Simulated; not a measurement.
# Ge6Mg2, a composed functional: a self-consistent calculation at fixed positions

Program: an electronic-structure code (development build), plane waves with its own PAW datasets. The cell is a known structure type with other elements put in, then strained and with its atoms displaced. It was generated, and needn't be a real material.

## Input

Lengths are in Å, energies in eV and positions fractional. Keys for the starting density, mixing and convergence are left out.

```yaml
crystal:
  lattice:
    - [0.003047, 6.010817, -0.051364]
    - [5.857576, 0.003047, 0.030034]
    - [2.903843, 3.052198, -5.098749]
  atoms:
    - { symbol: Ge, position: [0.656255, 0.096205, 0.241984] }
    - { symbol: Ge, position: [0.869921, 0.923683, 0.752164] }
    - { symbol: Ge, position: [0.043511, 0.644701, 0.299256] }
    - { symbol: Ge, position: [0.376816, 0.3672, 0.718919] }
    - { symbol: Ge, position: [0.997146, 0.992586, 0.996155] }
    - { symbol: Ge, position: [0.746882, 0.24653, 0.530265] }
    - { symbol: Mg, position: [0.281134, 0.75641, 0.438589] }
    - { symbol: Mg, position: [0.501532, 0.512952, 0.949681] }
kpoints:
  mp_grid: { grid: [4, 4, 4], shift: [0.0, 0.5, 0.0] }
magnetization:
  spin_polarized: false
scf:
  occupations: { method: fermi_dirac }
  lower_state_search: "off"
hamiltonian:
  pseudopotentials: { kind: paw }
  xc: { exchange: r2scan, correlation: pbesol }
basis:
  ecutwfc: 500
```

## Result

- Free energy: -29702.3202 eV per cell, -3712.7900 eV per atom (its zero depends on the PAW datasets)
- Energy extrapolated to zero smearing: -29702.2592 eV per cell
- Valence electrons: 104
- k-points at the start of the run: 32
- Spin: not polarised

Electrons near each atom are the smooth valence density's integral over a sphere (radii in Å: Ge 1.40, Mg 1.40). The spheres may overlap, only waves up to 11 Å⁻¹ are summed, and the values aren't ionic charges.

| Atom | Electrons |
|---|---|
| Ge 1 | 13.09 |
| Ge 2 | 13.27 |
| Ge 3 | 13.25 |
| Ge 4 | 13.25 |
| Ge 5 | 13.50 |
| Ge 6 | 13.36 |
| Mg 7 | 9.30 |
| Mg 8 | 8.95 |

Long-wave Fourier components of the smooth valence density, as its integral over the cell times exp(-iG·r), in electrons:

| h k l | d, Å | Re | Im |
|---|---|---|---|
| 1 0 1 | 5.215 | 4.61 | -6.89 |
| 1 0 0 | 5.136 | 6.15 | 11.1 |
| 0 1 0 | 5.099 | 9.23 | -2.95 |
| 0 0 1 | 5.087 | -4.87 | 2.39 |
| 0 1 1 | 5.054 | 18.5 | 1.10 |
| 1 1 1 | 4.197 | 0.55 | 5.08 |
| 1 -1 0 | 4.192 | 2.41 | 2.02 |
| 1 -1 1 | 3.267 | 29.5 | 41.6 |
| 1 1 2 | 3.245 | 31.8 | -33.6 |
| 1 1 0 | 3.230 | 33.2 | 38.1 |
| 1 -1 -1 | 3.205 | 38.2 | -38.6 |
| 2 0 1 | 3.005 | -2.66 | -4.13 |
| 1 0 2 | 2.976 | 8.33 | 1.61 |
| 0 1 -1 | 2.948 | -2.56 | 4.89 |

This state isn't known to be the ground state.
